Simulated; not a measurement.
# Y2Cd6, BLYP: a self-consistent calculation at fixed positions

Program: an electronic-structure code (development build), plane waves with its own PAW datasets. The cell is a known structure type with other elements put in, at an estimated volume. It was generated, and needn't be a real material.

## Input

Lengths are in Å, energies in eV and positions fractional. Keys for the starting density, mixing and convergence are left out.

```yaml
crystal:
  lattice:
    - [3.239156, 5.610382, 0.0]
    - [-3.239156, 5.610382, 0.0]
    - [0.0, 0.0, 4.966706]
  atoms:
    - { symbol: "Y", position: [0.3333, 0.3334, 0.25] }
    - { symbol: "Y", position: [0.6666, 0.6667, 0.75] }
    - { symbol: Cd, position: [0.833, 0.833, 0.25] }
    - { symbol: Cd, position: [0.167, 0.666, 0.75] }
    - { symbol: Cd, position: [0.334, 0.833, 0.25] }
    - { symbol: Cd, position: [0.167, 0.167, 0.75] }
    - { symbol: Cd, position: [0.833, 0.334, 0.25] }
    - { symbol: Cd, position: [0.666, 0.167, 0.75] }
kpoints:
  mp_grid: { grid: [3, 3, 4], shift: [0.0, 0.0, 0.5] }
magnetization:
  spin_polarized: false
scf:
  occupations: { method: fermi_dirac, width: 0.1397 }
  lower_state_search: "off"
hamiltonian:
  pseudopotentials: { kind: paw }
  xc: blyp
basis:
  ecutwfc: 420
```

## Result

- Free energy: -57344.7241 eV per cell, -7168.0905 eV per atom (its zero depends on the PAW datasets)
- Energy extrapolated to zero smearing: -57344.6234 eV per cell
- Valence electrons: 142
- k-points at the start of the run: 8
- Spin: not polarised

Electrons near each atom are the smooth valence density's integral over a sphere (radii in Å: Y 1.40, Cd 1.40). The spheres may overlap, only waves up to 11 Å⁻¹ are summed, and the values aren't ionic charges.

| Atom | Electrons |
|---|---|
| Y 1 | 8.92 |
| Y 2 | 8.92 |
| Cd 3 | 18.85 |
| Cd 4 | 18.85 |
| Cd 5 | 18.85 |
| Cd 6 | 18.85 |
| Cd 7 | 18.85 |
| Cd 8 | 18.85 |

Long-wave Fourier components of the smooth valence density, as the integral over the cell of the density times exp(-iG·r), in electrons:

| h k l | d, Å | Re | Im |
|---|---|---|---|
| 0 1 0 | 5.610 | 8.79 | 0.00 |
| 1 0 0 | 5.610 | 8.79 | 0.00 |
| 1 1 0 | 5.610 | 8.79 | 0.00 |
| 0 1 1 | 3.719 | 15.3 | 0.00 |
| 0 1 -1 | 3.719 | -15.3 | 0.00 |
| 1 0 1 | 3.719 | 15.3 | 0.00 |
| 1 0 -1 | 3.719 | -15.3 | 0.00 |
| 1 1 1 | 3.719 | -15.3 | 0.00 |
| 1 1 -1 | 3.719 | 15.3 | 0.00 |
| 1 -1 0 | 3.239 | -17.1 | 0.01 |
| 1 2 0 | 3.239 | -17.1 | 0.00 |
| 2 1 0 | 3.239 | -17.1 | 0.00 |
| 0 2 0 | 2.805 | -43.3 | 0.00 |
| 2 0 0 | 2.805 | -43.3 | 0.00 |

This state isn't known to be the ground state.
